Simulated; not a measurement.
# Se4Sb4I4, a composed functional: a self-consistent calculation at fixed positions

Program: an electronic-structure code (development build), plane waves with its own PAW datasets. The cell is a known structure type with other elements put in, at an estimated volume. It was generated, and needn't be a real material.

## Input

Lengths are in Å, energies in eV and positions fractional. Keys for the starting density, mixing and convergence are left out.

```yaml
crystal:
  lattice:
    - [8.608182, 0.0, 0.0]
    - [0.0, 10.240593, 0.0]
    - [0.0, 0.0, 4.217908]
  atoms:
    - { symbol: Se, position: [0.835, 0.06, 0.25] }
    - { symbol: Se, position: [0.165, 0.94, 0.75] }
    - { symbol: Se, position: [0.335, 0.44, 0.25] }
    - { symbol: Se, position: [0.665, 0.56, 0.75] }
    - { symbol: Sb, position: [0.118, 0.13, 0.25] }
    - { symbol: Sb, position: [0.882, 0.87, 0.75] }
    - { symbol: Sb, position: [0.618, 0.37, 0.25] }
    - { symbol: Sb, position: [0.382, 0.63, 0.75] }
    - { symbol: I, position: [0.515, 0.825, 0.25] }
    - { symbol: I, position: [0.485, 0.175, 0.75] }
    - { symbol: I, position: [0.015, 0.675, 0.25] }
    - { symbol: I, position: [0.985, 0.325, 0.75] }
kpoints:
  mp_grid: { grid: [2, 2, 4], shift: [0.5, 0.5, 0.0] }
magnetization:
  spin_polarized: false
scf:
  occupations: { method: fermi_dirac }
  lower_state_search: "off"
hamiltonian:
  pseudopotentials: { kind: paw }
  xc: { exchange: { b88: 0.39, rpbe: 0.61 }, correlation: pbe }
basis:
  ecutwfc: 420
```

## Result

- Free energy: -78011.0164 eV per cell, -6500.9180 eV per atom (its zero depends on the PAW datasets)
- Energy extrapolated to zero smearing: -78011.0161 eV per cell
- Valence electrons: 192
- k-points at the start of the run: 3
- Spin: not polarised

Electrons near each atom are the smooth valence density's integral over a sphere (radii in Å: Se 1.40, Sb 1.40, I 1.40). The spheres may overlap, only waves up to 11 Å⁻¹ are summed, and the values aren't ionic charges.

| Atom | Electrons |
|---|---|
| Se 1 | 14.98 |
| Se 2 | 14.98 |
| Se 3 | 14.98 |
| Se 4 | 14.98 |
| Sb 5 | 12.90 |
| Sb 6 | 12.90 |
| Sb 7 | 12.90 |
| Sb 8 | 12.90 |
| I 9 | 15.08 |
| I 10 | 15.08 |
| I 11 | 15.08 |
| I 12 | 15.08 |

Long-wave Fourier components of the smooth valence density, as its integral over the cell times exp(-iG·r), in electrons:

| h k l | d, Å | Re | Im |
|---|---|---|---|
| 1 1 0 | 6.589 | 26.7 | 0.00 |
| 1 -1 0 | 6.589 | 26.7 | 0.00 |
| 0 2 0 | 5.120 | 4.37 | 0.00 |
| 1 2 0 | 4.401 | -3.19 | 0.00 |
| 1 -2 0 | 4.401 | 3.19 | 0.00 |
| 2 0 0 | 4.304 | 29.4 | 0.00 |
| 2 1 0 | 3.968 | -6.34 | 0.00 |
| 2 -1 0 | 3.968 | 6.34 | 0.00 |
| 0 1 1 | 3.900 | -5.46 | 0.00 |
| 0 1 -1 | 3.900 | 5.46 | 0.00 |
| 1 1 1 | 3.553 | 21.9 | 0.00 |
| 1 1 -1 | 3.553 | -21.9 | 0.00 |
| 1 -1 1 | 3.553 | 21.9 | 0.00 |
| 1 -1 -1 | 3.553 | -21.9 | 0.00 |

This state isn't known to be the ground state.
